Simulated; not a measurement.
# Hg8Ca2La2, PBE: a self-consistent calculation at fixed positions

Program: an electronic-structure code (development build), plane waves with its own PAW datasets. The cell is a known structure type with other elements put in, at an estimated volume. It was generated, and needn't be a real material.

## Input

Lengths are in Å, energies in eV and positions fractional. Keys for the starting density, mixing and convergence are left out.

```yaml
crystal:
  lattice:
    - [-1.466091, 0.0, 7.533921]
    - [6.626843, 0.0, 0.0]
    - [2.580376, 6.600417, 3.76696]
  atoms:
    - { symbol: Hg, position: [0.86823, 0.63283, 0.87414] }
    - { symbol: Hg, position: [0.25763, 0.99303, 0.87414] }
    - { symbol: Hg, position: [0.13177, 0.36717, 0.12586] }
    - { symbol: Hg, position: [0.74237, 0.00697, 0.12586] }
    - { symbol: Ca, position: [0.86491, 0.61491, 0.27018] }
    - { symbol: Ca, position: [0.13509, 0.38509, 0.72982] }
    - { symbol: La, position: [0.50078, 0.75078, 0.99844] }
    - { symbol: La, position: [0.49922, 0.24922, 0.00156] }
    - { symbol: Hg, position: [0.44406, 0.3537, 0.35554] }
    - { symbol: Hg, position: [0.2004, 0.79076, 0.35554] }
    - { symbol: Hg, position: [0.55594, 0.6463, 0.64446] }
    - { symbol: Hg, position: [0.7996, 0.20924, 0.64446] }
kpoints:
  mp_grid: { grid: [3, 3, 3], shift: [0.0, 0.0, 0.5] }
magnetization:
  spin_polarized: false
scf:
  occupations: { method: fermi_dirac }
  lower_state_search: "off"
hamiltonian:
  pseudopotentials: { kind: paw }
  xc: pbe
basis:
  ecutwfc: 420
```

## Result

- Free energy: -126642.1970 eV per cell, -10553.5164 eV per atom (its zero depends on the PAW datasets)
- Energy extrapolated to zero smearing: -126642.0551 eV per cell
- Valence electrons: 202
- k-points at the start of the run: 10
- Spin: not polarised

Electrons near each atom are the smooth valence density's integral over a sphere (radii in Å: Hg 1.40, Ca 1.40, La 1.40). The spheres may overlap, only waves up to 11 Å⁻¹ are summed, and the values aren't ionic charges.

| Atom | Electrons |
|---|---|
| Hg 1 | 18.66 |
| Hg 2 | 18.66 |
| Hg 3 | 18.66 |
| Hg 4 | 18.66 |
| Ca 5 | 8.51 |
| Ca 6 | 8.51 |
| La 7 | 8.48 |
| La 8 | 8.48 |
| Hg 9 | 18.63 |
| Hg 10 | 18.63 |
| Hg 11 | 18.63 |
| Hg 12 | 18.63 |

Long-wave Fourier components of the smooth valence density, as its integral over the cell times exp(-iG·r), in electrons:

| h k l | d, Å | Re | Im |
|---|---|---|---|
| 0 0 1 | 6.600 | 21.5 | 0.00 |
| 1 0 1 | 6.543 | -6.16 | 0.00 |
| 1 0 0 | 6.543 | -6.16 | 0.00 |
| 0 1 0 | 5.835 | -13.1 | 0.00 |
| 0 1 1 | 5.835 | 13.1 | 0.00 |
| 1 -1 1 | 4.210 | 3.64 | 0.00 |
| 1 -1 -1 | 4.210 | -3.64 | 0.00 |
| 1 0 2 | 3.800 | 26.8 | 0.00 |
| 1 0 -1 | 3.800 | 26.8 | 0.00 |
| 2 0 1 | 3.767 | -18.5 | 0.00 |
| 1 1 0 | 3.727 | -4.62 | 0.00 |
| 1 1 2 | 3.727 | 4.62 | 0.00 |
| 0 1 2 | 3.645 | -17.8 | 0.00 |
| 0 1 -1 | 3.645 | 17.8 | 0.00 |

This state isn't known to be the ground state.
